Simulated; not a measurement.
# FeO, PBEsol +U: a self-consistent calculation at fixed positions

Program: an electronic-structure code (development build), plane waves with its own PAW datasets. The cell is strained, with displaced atoms. It was generated, and needn't be a real material.

## Input

Lengths are in Å, energies in eV and positions fractional. Keys for the starting density, mixing and convergence are left out.

```yaml
crystal:
  lattice:
    - [-0.012686, 2.257068, 2.192818]
    - [2.216936, 0.020803, 2.159329]
    - [2.227385, 2.234028, 0.010354]
  atoms:
    - { symbol: Fe, position: [0.982791, 0.964398, 0.980644], spin: 4.0 }
    - { symbol: O, position: [0.505042, 0.497013, 0.454444] }
kpoints:
  mp_grid: { grid: [7, 7, 7], shift: [0.0, 0.0, 0.0] }
magnetization:
  spin_polarized: true
scf:
  occupations: { method: tetrahedron }
hamiltonian:
  pseudopotentials: { kind: paw }
  xc: pbesol
  hubbard:
    projectors: all-electron-ortho-atomic
    sites: [{ species: Fe, l: d, u_eff: 6.09 }]
    double_counting: amf
basis:
  ecutwfc: 420
```

## Result

- Free energy: -5012.6872 eV per cell, -2506.3436 eV per atom (its zero depends on the PAW datasets)
- Valence electrons: 22
- k-points at the start of the run: 172
- Spin: collinear, with every site's spin moment under 0.01 μB

Electrons near each atom are the smooth valence density's integral over a sphere (radii in Å: Fe 1.40, O 0.95). The spheres may overlap, only waves up to 11 Å⁻¹ are summed, and the values aren't ionic charges.

| Atom | Electrons |
|---|---|
| Fe 1 | 15.30 |
| O 2 | 5.66 |

Eigenvalues of the Hubbard occupation matrices (spin up; spin down):

- Fe 1 3d: 0.07 0.09 0.99 1.00 1.00; 0.07 0.08 0.99 1.00 1.00

Long-wave Fourier components of the smooth valence density, as its integral over the cell times exp(-iG·r), in electrons:

| h k l | d, Å | Re | Im |
|---|---|---|---|
| 1 0 0 | 2.580 | 6.24 | 1.25 |
| 1 1 1 | 2.560 | 5.41 | 3.44 |
| 0 0 1 | 2.544 | 6.37 | 0.12 |
| 0 1 0 | 2.528 | 6.02 | 2.20 |
| 1 0 1 | 2.235 | 12.4 | 2.98 |
| 0 1 1 | 2.228 | 12.0 | 4.16 |
| 1 1 0 | 2.171 | 11.9 | 2.91 |
| 1 -1 0 | 1.579 | 8.35 | -0.84 |
| 1 1 2 | 1.577 | 7.13 | 4.58 |
| 2 1 1 | 1.573 | 7.30 | 3.86 |
| 1 0 -1 | 1.563 | 8.15 | -0.69 |
| 1 2 1 | 1.547 | 6.75 | 4.52 |
| 0 1 -1 | 1.542 | 8.09 | 0.15 |
| 2 0 1 | 1.353 | 3.43 | 1.38 |

This state isn't known to be the ground state.
